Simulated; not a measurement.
# GaTiCo2, r2SCAN: a self-consistent calculation at fixed positions

Program: an electronic-structure code (development build), plane waves with its own PAW datasets. The cell is disordered. It was generated, and needn't be a real material.

## Input

Lengths are in Å, energies in eV and positions fractional. Keys for the starting density, mixing and convergence are left out.

```yaml
crystal:
  lattice:
    - [3.612762, 0.193534, 0.205242]
    - [-0.500542, 4.158063, 0.282076]
    - [0.269471, -0.469634, 3.602539]
  atoms:
    - { symbol: Ga, position: [0.925342, 0.361068, 0.584536] }
    - { symbol: Ti, position: [0.907118, 0.936029, 0.068651] }
    - { symbol: Co, position: [0.441646, 0.699562, 0.650702] }
    - { symbol: Co, position: [0.430366, 0.355807, 0.125751] }
kpoints:
  mp_grid: { grid: [5, 4, 5], shift: [0.0, 0.0, 0.5] }
magnetization:
  spin_polarized: false
scf:
  occupations: { method: fermi_dirac }
  lower_state_search: "off"
hamiltonian:
  pseudopotentials: { kind: paw }
  xc: r2scan
basis:
  ecutwfc: 500
```

## Result

- Free energy: -16556.7803 eV per cell, -4139.1951 eV per atom (its zero depends on the PAW datasets)
- Energy extrapolated to zero smearing: -16556.7063 eV per cell
- Valence electrons: 59
- k-points at the start of the run: 51
- Spin: not polarised

Electrons near each atom are the smooth valence density's integral over a sphere (radii in Å: Ga 1.40, Ti 1.40, Co 1.39). The spheres may overlap, only waves up to 11 Å⁻¹ are summed, and the values aren't ionic charges.

| Atom | Electrons |
|---|---|
| Ga 1 | 12.64 |
| Ti 2 | 11.01 |
| Co 3 | 16.99 |
| Co 4 | 17.00 |

Long-wave Fourier components of the smooth valence density, as the integral over the cell of the density times exp(-iG·r), in electrons:

| h k l | d, Å | Re | Im |
|---|---|---|---|
| 0 1 0 | 4.181 | -11.9 | -2.24 |
| 0 0 1 | 3.608 | 0.57 | 3.00 |
| 1 0 0 | 3.591 | -9.47 | -1.67 |
| 0 1 -1 | 2.821 | 19.4 | -2.00 |
| 1 -1 0 | 2.800 | 8.95 | 11.4 |
| 1 0 1 | 2.712 | -3.27 | -0.89 |
| 1 1 0 | 2.654 | 11.8 | -0.48 |
| 0 1 1 | 2.650 | -4.18 | -8.24 |
| 1 0 -1 | 2.406 | -2.08 | -1.38 |
| 1 -1 1 | 2.373 | 5.09 | -25.0 |
| 1 1 1 | 2.189 | 21.0 | 23.5 |
| 1 1 -1 | 2.091 | -16.5 | 19.6 |
| 0 2 0 | 2.091 | -8.10 | 14.4 |
| 1 -1 -1 | 2.080 | 28.7 | 1.56 |

This state isn't known to be the ground state. Spin polarisation was switched off, and a magnetic state may lie much lower.
